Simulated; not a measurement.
# Pb2MnTeO6, r2SCAN: a self-consistent calculation at fixed positions

Program: an electronic-structure code (development build), plane waves with its own PAW datasets. The cell is a known structure type with other elements put in, at an estimated volume. It was generated, and needn't be a real material.

## Input

Lengths are in Å, energies in eV and positions fractional. Keys for the starting density, mixing and convergence are left out.

```yaml
crystal:
  lattice:
    - [-2.82601937, 2.82601937, 3.99539519]
    - [2.82601937, -2.82601937, 3.99539519]
    - [2.82601937, 2.82601937, -3.99539519]
  atoms:
    - { symbol: Pb, position: [0.25, 0.75, 0.5] }
    - { symbol: Pb, position: [0.75, 0.25, 0.5] }
    - { symbol: Mn, position: [0.0, 0.0, 0.0] }
    - { symbol: Te, position: [0.5, 0.5, 0.0] }
    - { symbol: O, position: [0.26145, 0.26145, 0.5229] }
    - { symbol: O, position: [0.26145, 0.73855, 0.0] }
    - { symbol: O, position: [0.73855, 0.73855, 0.4771] }
    - { symbol: O, position: [0.73855, 0.26145, 0.0] }
    - { symbol: O, position: [0.2596, 0.2596, 0.0] }
    - { symbol: O, position: [0.7404, 0.7404, 0.0] }
kpoints:
  mp_grid: { grid: [4, 4, 5], shift: [0.5, 0.5, 0.0] }
magnetization:
  spin_polarized: false
scf:
  occupations: { method: fermi_dirac, width: 0.0274 }
  lower_state_search: "off"
hamiltonian:
  pseudopotentials: { kind: paw }
  xc: r2scan
total_charge: 2
basis:
  ecutwfc: 500
```

## Result

- Free energy: -38169.5842 eV per cell, -3816.9584 eV per atom (its zero depends on the PAW datasets)
- Energy extrapolated to zero smearing: -38169.5669 eV per cell
- Valence electrons: 93
- k-points at the start of the run: 26
- Spin: not polarised

Electrons near each atom are the smooth valence density's integral over a sphere (radii in Å: Pb 1.40, Mn 1.40, Te 1.40, O 0.95). The spheres may overlap, only waves up to 11 Å⁻¹ are summed, and the values aren't ionic charges.

| Atom | Electrons |
|---|---|
| Pb 1 | 11.62 |
| Pb 2 | 11.62 |
| Mn 3 | 14.19 |
| Te 4 | 15.25 |
| O 5 | 5.68 |
| O 6 | 5.68 |
| O 7 | 5.68 |
| O 8 | 5.68 |
| O 9 | 5.67 |
| O 10 | 5.67 |

Long-wave Fourier components of the smooth valence density, as its integral over the cell times exp(-iG·r), in electrons:

| h k l | d, Å | Re | Im |
|---|---|---|---|
| 0 1 0 | 4.614 | -1.85 | 0.00 |
| 0 1 -1 | 4.614 | -1.85 | 0.00 |
| 1 0 0 | 4.614 | -1.85 | 0.00 |
| 1 0 -1 | 4.614 | -1.85 | 0.00 |
| 0 0 1 | 3.997 | 14.3 | 0.00 |
| 1 -1 0 | 3.997 | 14.2 | 0.00 |
| 1 1 -1 | 3.995 | 14.2 | 0.00 |
| 1 -1 1 | 2.826 | 23.9 | 0.00 |
| 1 -1 -1 | 2.826 | 23.9 | 0.00 |
| 0 2 -1 | 2.826 | 23.9 | 0.00 |
| 1 1 0 | 2.826 | 23.9 | 0.00 |
| 1 1 -2 | 2.826 | 23.9 | 0.00 |
| 2 0 -1 | 2.826 | 23.9 | 0.00 |
| 0 1 1 | 2.410 | 1.92 | 0.00 |

This state isn't known to be the ground state.
